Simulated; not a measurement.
# Ba2V3Br2F4, a composed functional: a self-consistent calculation at fixed positions

Program: an electronic-structure code (development build), plane waves with its own PAW datasets. The cell is a known structure type with other elements put in, at an estimated volume. It was generated, and needn't be a real material.

## Input

Lengths are in Å, energies in eV and positions fractional. Keys for the starting density, mixing and convergence are left out.

```yaml
crystal:
  lattice:
    - [0.0, 5.70379101, 0.0]
    - [5.70379101, 0.0, 0.0]
    - [2.851895, 2.851895, -7.4947188]
  atoms:
    - { symbol: Ba, position: [0.365, 0.365, 0.27] }
    - { symbol: Ba, position: [0.635, 0.635, 0.73] }
    - { symbol: V, position: [0.5, 0.0, 0.0] }
    - { symbol: V, position: [0.0, 0.5, 0.0] }
    - { symbol: V, position: [0.0, 0.0, 0.0] }
    - { symbol: Br, position: [0.75, 0.25, 0.5] }
    - { symbol: Br, position: [0.25, 0.75, 0.5] }
    - { symbol: F, position: [0.25, 0.25, 0.0] }
    - { symbol: F, position: [0.25, 0.75, 0.0] }
    - { symbol: F, position: [0.75, 0.75, 0.0] }
    - { symbol: F, position: [0.75, 0.25, 0.0] }
kpoints:
  mp_grid: { grid: [4, 4, 3], shift: [0.0, 0.0, 0.5] }
magnetization:
  spin_polarized: false
scf:
  occupations: { method: fermi_dirac }
  lower_state_search: "off"
hamiltonian:
  pseudopotentials: { kind: paw }
  xc: { exchange: r2scan, correlation: pbesol }
basis:
  ecutwfc: 500
```

## Result

- Free energy: -29559.0641 eV per cell, -2687.1876 eV per atom (its zero depends on the PAW datasets)
- Energy extrapolated to zero smearing: -29558.8350 eV per cell
- Valence electrons: 101
- k-points at the start of the run: 17
- Spin: not polarised

Electrons near each atom are the smooth valence density's integral over a sphere (radii in Å: Ba 1.40, V 1.40, Br 1.40, F 0.96). The spheres may overlap, only waves up to 11 Å⁻¹ are summed, and the values aren't ionic charges.

| Atom | Electrons |
|---|---|
| Ba 1 | 7.36 |
| Ba 2 | 7.36 |
| V 3 | 12.47 |
| V 4 | 12.47 |
| V 5 | 12.45 |
| Br 6 | 6.14 |
| Br 7 | 6.14 |
| F 8 | 6.83 |
| F 9 | 6.83 |
| F 10 | 6.83 |
| F 11 | 6.83 |

Long-wave Fourier components of the smooth valence density, as its integral over the cell times exp(-iG·r), in electrons:

| h k l | d, Å | Re | Im |
|---|---|---|---|
| 0 0 1 | 7.495 | 48.2 | 0.00 |
| 0 1 1 | 5.331 | 2.27 | 0.00 |
| 1 0 1 | 5.331 | 2.27 | 0.00 |
| 0 1 0 | 5.331 | 2.27 | 0.00 |
| 1 0 0 | 5.331 | 2.27 | 0.00 |
| 1 1 1 | 4.033 | -8.56 | 0.00 |
| 1 -1 0 | 4.033 | -8.56 | 0.00 |
| 0 1 -1 | 3.758 | 17.4 | 0.00 |
| 1 0 -1 | 3.758 | 17.4 | 0.00 |
| 0 1 2 | 3.758 | 17.4 | 0.00 |
| 1 0 2 | 3.758 | 17.4 | 0.00 |
| 0 0 2 | 3.747 | 50.8 | 0.00 |
| 1 -1 1 | 3.552 | -2.88 | 0.00 |
| 1 -1 -1 | 3.552 | -2.88 | 0.00 |

This state isn't known to be the ground state.
